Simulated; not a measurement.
# ZnI3Mn, r2SCAN: a self-consistent calculation at fixed positions

Program: an electronic-structure code (development build), plane waves with its own PAW datasets. The cell is a known structure type with other elements put in, at an estimated volume. It was generated, and needn't be a real material.

## Input

Lengths are in Å, energies in eV and positions fractional. Keys for the starting density, mixing and convergence are left out.

```yaml
crystal:
  lattice:
    - [6.18677, 0.0, 0.0]
    - [0.0, 6.18677, 0.0]
    - [0.0, 0.0, 6.18677]
  atoms:
    - { symbol: Zn, position: [0.5, 0.5, 0.5] }
    - { symbol: I, position: [0.0, 0.5, 0.5] }
    - { symbol: I, position: [0.5, 0.0, 0.5] }
    - { symbol: I, position: [0.5, 0.5, 0.0] }
    - { symbol: Mn, position: [0.0, 0.0, 0.0] }
kpoints:
  mp_grid: { grid: [3, 3, 3], shift: [0.5, 0.5, 0.5] }
magnetization:
  spin_polarized: false
scf:
  occupations: { method: fermi_dirac }
  lower_state_search: "off"
hamiltonian:
  pseudopotentials: { kind: paw }
  xc: r2scan
basis:
  ecutwfc: 500
```

## Result

- Free energy: -29807.1860 eV per cell, -5961.4372 eV per atom (its zero depends on the PAW datasets)
- Energy extrapolated to zero smearing: -29806.9833 eV per cell
- Valence electrons: 78
- k-points at the start of the run: 4
- Spin: not polarised

Electrons near each atom are the smooth valence density's integral over a sphere (radii in Å: Zn 1.40, I 1.40, Mn 1.40). The spheres may overlap, only waves up to 11 Å⁻¹ are summed, and the values aren't ionic charges.

| Atom | Electrons |
|---|---|
| Zn 1 | 10.66 |
| I 2 | 15.03 |
| I 3 | 15.03 |
| I 4 | 15.03 |
| Mn 5 | 13.48 |

Long-wave Fourier components of the smooth valence density, as its integral over the cell times exp(-iG·r), in electrons:

| h k l | d, Å | Re | Im |
|---|---|---|---|
| 0 0 1 | 6.187 | -12.3 | 0.00 |
| 0 1 0 | 6.187 | -12.3 | 0.00 |
| 1 0 0 | 6.187 | -12.3 | 0.00 |
| 0 1 1 | 4.375 | 8.72 | 0.00 |
| 0 1 -1 | 4.375 | 8.72 | 0.00 |
| 1 0 1 | 4.375 | 8.72 | 0.00 |
| 1 0 -1 | 4.375 | 8.72 | 0.00 |
| 1 1 0 | 4.375 | 8.72 | 0.00 |
| 1 -1 0 | 4.375 | 8.72 | 0.00 |
| 1 1 1 | 3.572 | 36.9 | 0.00 |
| 1 1 -1 | 3.572 | 36.9 | 0.00 |
| 1 -1 1 | 3.572 | 36.9 | 0.00 |
| 1 -1 -1 | 3.572 | 36.9 | 0.00 |
| 0 0 2 | 3.093 | 50.1 | 0.00 |

This state isn't known to be the ground state.
